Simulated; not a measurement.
# O3ZrCa, a composed functional: a self-consistent calculation at fixed positions

Program: an electronic-structure code (development build), plane waves with its own PAW datasets. The cell matches entry 1542029 of the Crystallography Open Database, at 0.994 times its volume per atom.

## Input

Lengths are in Å, energies in eV and positions fractional. Keys for the starting density, mixing and convergence are left out.

```yaml
crystal:
  lattice:
    - [4.01167, 0.0, 0.0]
    - [0.0, 4.01167, 0.0]
    - [0.0, 0.0, 4.01167]
  atoms:
    - { symbol: O, position: [0.5, 0.5, 0.0] }
    - { symbol: O, position: [0.0, 0.5, 0.5] }
    - { symbol: O, position: [0.5, 0.0, 0.5] }
    - { symbol: Zr, position: [0.5, 0.5, 0.5] }
    - { symbol: Ca, position: [0.0, 0.0, 0.0] }
kpoints:
  mp_grid: { grid: [3, 3, 3], shift: [0, 0, 0] }
magnetization:
  spin_polarized: false
scf:
  occupations: { method: fermi_dirac }
hamiltonian:
  pseudopotentials: { kind: paw }
  xc: { exchange: pbe, correlation: pbe, exx: { coeff: 0.361 } }
basis:
  ecutwfc: 420
```

## Result

The hybrid ran on the mesh above. Its free energy and density were then corrected to a 5×5×5 mesh, by adding the change that a PBE run showed between the two meshes.

- Free energy: -7715.4705 eV per cell, -1543.0941 eV per atom (its zero depends on the PAW datasets)
- Valence electrons: 40
- k-points at the start of the run: 4
- Spin: not polarised

Electrons near each atom are the smooth valence density's integral over a sphere (radii in Å: O 0.95, Zr 1.40, Ca 1.40). The spheres may overlap, only waves up to 11 Å⁻¹ are summed, and the values aren't ionic charges.

| Atom | Electrons |
|---|---|
| O 1 | 5.86 |
| O 2 | 5.86 |
| O 3 | 5.86 |
| Zr 4 | 10.93 |
| Ca 5 | 8.24 |

Long-wave Fourier components of the smooth valence density, as its integral over the cell times exp(-iG·r), in electrons:

| h k l | d, Å | Re | Im |
|---|---|---|---|
| 0 0 1 | 4.012 | -6.15 | 0.00 |
| 0 1 0 | 4.012 | -6.15 | 0.00 |
| 1 0 0 | 4.012 | -6.15 | 0.00 |
| 0 1 1 | 2.837 | 6.34 | 0.00 |
| 0 1 -1 | 2.837 | 6.34 | 0.00 |
| 1 0 1 | 2.837 | 6.34 | 0.00 |
| 1 0 -1 | 2.837 | 6.34 | 0.00 |
| 1 1 0 | 2.837 | 6.34 | 0.00 |
| 1 -1 0 | 2.837 | 6.34 | 0.00 |
| 1 1 1 | 2.316 | 11.3 | 0.00 |
| 1 1 -1 | 2.316 | 11.3 | 0.00 |
| 1 -1 1 | 2.316 | 11.3 | 0.00 |
| 1 -1 -1 | 2.316 | 11.3 | 0.00 |
| 0 0 2 | 2.006 | 16.1 | 0.00 |

This state isn't known to be the ground state.
